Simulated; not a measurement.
# TbCN2, r2SCAN: a self-consistent calculation at fixed positions

Program: an electronic-structure code (development build), plane waves with its own PAW datasets. The cell is a known structure type with other elements put in, then strained and with its atoms displaced. It was generated, and needn't be a real material.

## Input

Lengths are in Å, energies in eV and positions fractional. Keys for the starting density, mixing and convergence are left out.

```yaml
crystal:
  lattice:
    - [0.013206, -2.044123, 3.275109]
    - [1.346189, -1.54396, -3.262722]
    - [4.119153, 1.464169, 3.235034]
  atoms:
    - { symbol: Tb, position: [0.001645, 0.994443, 0.000975] }
    - { symbol: C, position: [0.496105, 0.505475, 0.507684] }
    - { symbol: "N", position: [0.607223, 0.43008, 0.244557] }
    - { symbol: "N", position: [0.40704, 0.584717, 0.755848] }
kpoints:
  mp_grid: { grid: [6, 6, 4], shift: [0.0, 0.0, 0.0] }
magnetization:
  spin_polarized: false
scf:
  occupations: { method: fermi_dirac }
  lower_state_search: standard
hamiltonian:
  pseudopotentials: { kind: paw }
  xc: r2scan
basis:
  ecutwfc: 500
```

## Result

- Free energy: -10975.9215 eV per cell, -2743.9804 eV per atom (its zero depends on the PAW datasets)
- Energy extrapolated to zero smearing: -10975.8058 eV per cell
- Valence electrons: 33
- k-points at the start of the run: 76
- Spin: not polarised

Electrons near each atom are the smooth valence density's integral over a sphere (radii in Å: Tb 1.40, C 1.06, N 1.02). The spheres may overlap, only waves up to 11 Å⁻¹ are summed, and the values aren't ionic charges.

| Atom | Electrons |
|---|---|
| Tb 1 | 16.86 |
| C 2 | 4.97 |
| N 3 | 5.22 |
| N 4 | 5.36 |

Long-wave Fourier components of the smooth valence density, as its integral over the cell times exp(-iG·r), in electrons:

| h k l | d, Å | Re | Im |
|---|---|---|---|
| 0 0 1 | 4.959 | 12.6 | 0.03 |
| 1 -1 1 | 3.264 | 3.55 | -0.66 |
| 0 1 0 | 3.256 | 3.54 | 0.82 |
| 1 0 0 | 3.240 | 4.12 | 0.08 |
| 1 0 1 | 3.060 | 18.0 | -0.43 |
| 1 -1 0 | 3.051 | 17.1 | -0.40 |
| 0 1 -1 | 3.017 | 16.9 | 0.37 |
| 0 1 1 | 2.499 | 8.82 | 0.28 |
| 1 -1 2 | 2.487 | 8.74 | -0.65 |
| 0 0 2 | 2.479 | 5.85 | -0.28 |
| 1 0 -1 | 2.461 | 8.01 | 0.24 |
| 1 0 2 | 2.238 | 11.9 | -0.27 |
| 1 -1 -1 | 2.223 | 12.2 | -0.52 |
| 0 1 -2 | 2.199 | 12.0 | 0.09 |

This state isn't known to be the ground state.
